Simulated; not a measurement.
# O8Li2Mg2P2, r2SCAN: a self-consistent calculation at fixed positions

Program: an electronic-structure code (development build), plane waves with its own PAW datasets. The cell is a known structure type with other elements put in, then strained and with its atoms displaced. It was generated, and needn't be a real material.

## Input

Lengths are in Å, energies in eV and positions fractional. Keys for the starting density, mixing and convergence are left out.

```yaml
crystal:
  lattice:
    - [2.885962, 4.105629, 0.130346]
    - [2.911018, -4.12239, -0.022396]
    - [-0.120367, -0.113926, -6.126817]
  atoms:
    - { symbol: O, position: [0.71525, 0.773609, 0.74632] }
    - { symbol: O, position: [0.281707, 0.22817, 0.253813] }
    - { symbol: O, position: [0.755181, 0.697135, 0.254187] }
    - { symbol: O, position: [0.23924, 0.303594, 0.75249] }
    - { symbol: Li, position: [0.678838, 0.328938, 0.754807] }
    - { symbol: Li, position: [0.306396, 0.654931, 0.239126] }
    - { symbol: Mg, position: [0.027429, 0.008042, 0.008338] }
    - { symbol: Mg, position: [0.990363, 0.977434, 0.487587] }
    - { symbol: P, position: [0.344128, 0.654793, 0.738419] }
    - { symbol: P, position: [0.63955, 0.346836, 0.248243] }
    - { symbol: O, position: [0.241337, 0.754651, 0.967833] }
    - { symbol: O, position: [0.751379, 0.249459, 0.456151] }
    - { symbol: O, position: [0.754961, 0.248769, 0.05705] }
    - { symbol: O, position: [0.237809, 0.738346, 0.537479] }
kpoints:
  mp_grid: { grid: [4, 4, 3], shift: [0.0, 0.0, 0.0] }
magnetization:
  spin_polarized: false
scf:
  occupations: { method: cold, width: 0.1513 }
  lower_state_search: "off"
hamiltonian:
  pseudopotentials: { kind: paw }
  xc: r2scan
basis:
  ecutwfc: 500
```

## Result

- Free energy: -10345.5617 eV per cell, -738.9687 eV per atom (its zero depends on the PAW datasets)
- Energy extrapolated to zero smearing: -10345.5617 eV per cell
- Valence electrons: 84
- k-points at the start of the run: 26
- Spin: not polarised

Electrons near each atom are the smooth valence density's integral over a sphere (radii in Å: O 0.95, Li 1.40, Mg 1.40, P 1.39). The spheres may overlap, only waves up to 11 Å⁻¹ are summed, and the values aren't ionic charges.

| Atom | Electrons |
|---|---|
| O 1 | 5.76 |
| O 2 | 5.84 |
| O 3 | 5.84 |
| O 4 | 5.81 |
| Li 5 | 3.26 |
| Li 6 | 3.65 |
| Mg 7 | 9.47 |
| Mg 8 | 9.39 |
| P 9 | 8.32 |
| P 10 | 8.93 |
| O 11 | 5.86 |
| O 12 | 5.98 |
| O 13 | 5.99 |
| O 14 | 6.07 |

Long-wave Fourier components of the smooth valence density, as the integral over the cell of the density times exp(-iG·r), in electrons:

| h k l | d, Å | Re | Im |
|---|---|---|---|
| 0 0 1 | 6.120 | -0.36 | -2.23 |
| 0 1 0 | 4.752 | 8.52 | 0.60 |
| 1 0 0 | 4.721 | 10.3 | -1.08 |
| 1 -1 0 | 4.112 | 10.2 | -1.53 |
| 1 0 -1 | 3.837 | -5.44 | -1.33 |
| 0 1 -1 | 3.772 | 6.48 | -0.69 |
| 0 1 1 | 3.736 | -5.29 | -2.38 |
| 1 0 1 | 3.646 | 5.08 | -2.97 |
| 1 -1 -1 | 3.474 | 7.15 | -0.25 |
| 1 -1 1 | 3.356 | -7.36 | -0.93 |
| 0 0 2 | 3.060 | 5.01 | -0.56 |
| 1 1 0 | 2.897 | 20.1 | 0.81 |
| 1 1 -1 | 2.658 | 1.68 | -1.74 |
| 1 0 -2 | 2.632 | 17.8 | -1.87 |

This state isn't known to be the ground state.
